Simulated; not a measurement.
# Cs2NiP6Na, a composed functional: a self-consistent calculation at fixed positions

Program: an electronic-structure code (development build), plane waves with its own PAW datasets. The cell is a known structure type with other elements put in, then strained and with its atoms displaced. It was generated, and needn't be a real material.

## Input

Lengths are in Å, energies in eV and positions fractional. Keys for the starting density, mixing and convergence are left out.

```yaml
crystal:
  lattice:
    - [0.095118, 4.669232, 4.464492]
    - [4.523399, 0.134755, 4.424855]
    - [4.636992, 4.743188, 0.021162]
  atoms:
    - { symbol: Cs, position: [0.269657, 0.229903, 0.23943] }
    - { symbol: Cs, position: [0.752437, 0.742253, 0.763091] }
    - { symbol: Ni, position: [0.026163, 0.979283, 0.010468] }
    - { symbol: P, position: [0.771397, 0.21461, 0.208529] }
    - { symbol: P, position: [0.222394, 0.771369, 0.226179] }
    - { symbol: P, position: [0.226317, 0.752101, 0.784456] }
    - { symbol: P, position: [0.770164, 0.210516, 0.777612] }
    - { symbol: P, position: [0.207158, 0.238716, 0.771258] }
    - { symbol: P, position: [0.762915, 0.774653, 0.231488] }
    - { symbol: Na, position: [0.524992, 0.504552, 0.483302] }
kpoints:
  mp_grid: { grid: [2, 2, 2], shift: [0, 0, 0] }
magnetization:
  spin_polarized: false
scf:
  occupations: { method: fermi_dirac, width: 0.0204 }
hamiltonian:
  pseudopotentials: { kind: paw }
  xc: { exchange: pbesol, correlation: pbesol, exx: { coeff: 0.179 } }
basis:
  ecutwfc: 420
```

## Result

The hybrid ran on the mesh above. Its free energy and density were then corrected to a 4×4×4 mesh, by adding the change that a PBEsol run showed between the two meshes.

- Free energy: -22955.0993 eV per cell, -2295.5099 eV per atom (its zero depends on the PAW datasets)
- Valence electrons: 75
- k-points at the start of the run: 8
- Spin: not polarised

Electrons near each atom are the smooth valence density's integral over a sphere (radii in Å: Cs 1.40, Ni 1.38, P 1.39, Na 1.40). The spheres may overlap, only waves up to 11 Å⁻¹ are summed, and the values aren't ionic charges.

| Atom | Electrons |
|---|---|
| Cs 1 | 6.81 |
| Cs 2 | 6.81 |
| Ni 3 | 19.77 |
| P 4 | 4.69 |
| P 5 | 4.81 |
| P 6 | 4.48 |
| P 7 | 4.30 |
| P 8 | 4.67 |
| P 9 | 4.55 |
| Na 10 | 8.89 |

Long-wave Fourier components of the smooth valence density, as its integral over the cell times exp(-iG·r), in electrons:

| h k l | d, Å | Re | Im |
|---|---|---|---|
| 1 1 1 | 5.327 | 11.1 | -0.66 |
| 0 0 1 | 5.295 | 13.0 | -1.88 |
| 1 0 0 | 5.186 | 10.8 | -1.25 |
| 0 1 0 | 5.125 | 11.5 | 2.52 |
| 1 0 1 | 4.635 | 18.7 | -2.49 |
| 0 1 1 | 4.529 | 19.3 | -0.05 |
| 1 1 0 | 4.434 | 18.8 | -1.27 |
| 1 1 2 | 3.316 | 24.5 | -2.86 |
| 2 1 1 | 3.226 | 23.4 | -6.03 |
| 0 1 -1 | 3.182 | 23.5 | 2.64 |
| 1 0 -1 | 3.176 | 23.5 | -3.72 |
| 1 -1 0 | 3.168 | 23.0 | -4.95 |
| 1 2 1 | 3.161 | 23.7 | -0.11 |
| 2 1 2 | 2.823 | 6.76 | -3.40 |

This state isn't known to be the ground state.
